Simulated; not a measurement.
# Li2Rh2Sn8, r2SCAN: a self-consistent calculation at fixed positions

Program: an electronic-structure code (development build), plane waves with its own PAW datasets. The cell matches entry 1536690 of the Crystallography Open Database, at 1.023 times its volume per atom.

## Input

Lengths are in Å, energies in eV and positions fractional. Keys for the starting density, mixing and convergence are left out.

```yaml
crystal:
  lattice:
    - [0.0, 6.637842, 0.0]
    - [6.637842, 0.0, 0.0]
    - [3.318921, 3.318921, -5.725596]
  atoms:
    - { symbol: Li, position: [0.0, 0.0, 0.0] }
    - { symbol: Li, position: [0.5, 0.5, 0.0] }
    - { symbol: Rh, position: [0.25, 0.25, 0.5] }
    - { symbol: Rh, position: [0.75, 0.75, 0.5] }
    - { symbol: Sn, position: [0.70492, 0.52566, 0.26942] }
    - { symbol: Sn, position: [0.52566, 0.02566, 0.26942] }
    - { symbol: Sn, position: [0.02566, 0.20492, 0.26942] }
    - { symbol: Sn, position: [0.20492, 0.70492, 0.26942] }
    - { symbol: Sn, position: [0.79508, 0.29508, 0.73058] }
    - { symbol: Sn, position: [0.97434, 0.79508, 0.73058] }
    - { symbol: Sn, position: [0.47434, 0.97434, 0.73058] }
    - { symbol: Sn, position: [0.29508, 0.47434, 0.73058] }
kpoints:
  mp_grid: { grid: [3, 3, 3], shift: [0.0, 0.0, 0.5] }
magnetization:
  spin_polarized: false
scf:
  occupations: { method: fermi_dirac }
  lower_state_search: "off"
hamiltonian:
  pseudopotentials: { kind: paw }
  xc: r2scan
basis:
  ecutwfc: 500
```

## Result

- Free energy: -61553.7710 eV per cell, -5129.4809 eV per atom (its zero depends on the PAW datasets)
- Energy extrapolated to zero smearing: -61553.7359 eV per cell
- Valence electrons: 152
- k-points at the start of the run: 6
- Spin: not polarised

Electrons near each atom are the smooth valence density's integral over a sphere (radii in Å: Li 1.40, Rh 1.40, Sn 1.40). The spheres may overlap, only waves up to 11 Å⁻¹ are summed, and the values aren't ionic charges.

| Atom | Electrons |
|---|---|
| Li 1 | 2.79 |
| Li 2 | 2.79 |
| Rh 3 | 16.30 |
| Rh 4 | 16.30 |
| Sn 5 | 12.24 |
| Sn 6 | 12.24 |
| Sn 7 | 12.24 |
| Sn 8 | 12.24 |
| Sn 9 | 12.24 |
| Sn 10 | 12.24 |
| Sn 11 | 12.24 |
| Sn 12 | 12.24 |

Long-wave Fourier components of the smooth valence density, as its integral over the cell times exp(-iG·r), in electrons:

| h k l | d, Å | Re | Im |
|---|---|---|---|
| 0 0 1 | 5.726 | -36.2 | 0.00 |
| 1 1 1 | 4.694 | 7.79 | 0.00 |
| 1 -1 0 | 4.694 | 7.79 | 0.00 |
| 1 1 0 | 3.630 | -18.0 | 0.00 |
| 1 1 2 | 3.630 | -18.0 | 0.00 |
| 1 -1 1 | 3.630 | -18.0 | 0.00 |
| 1 -1 -1 | 3.630 | -18.0 | 0.00 |
| 0 2 1 | 3.319 | -3.09 | 0.00 |
| 2 0 1 | 3.319 | -3.09 | 0.00 |
| 1 2 1 | 2.873 | 31.8 | 0.00 |
| 1 2 2 | 2.873 | 31.8 | 0.00 |
| 1 -2 0 | 2.873 | -31.8 | 0.00 |
| 1 -2 -1 | 2.873 | -31.8 | 0.00 |
| 2 1 1 | 2.873 | -31.8 | 0.00 |

This state isn't known to be the ground state.
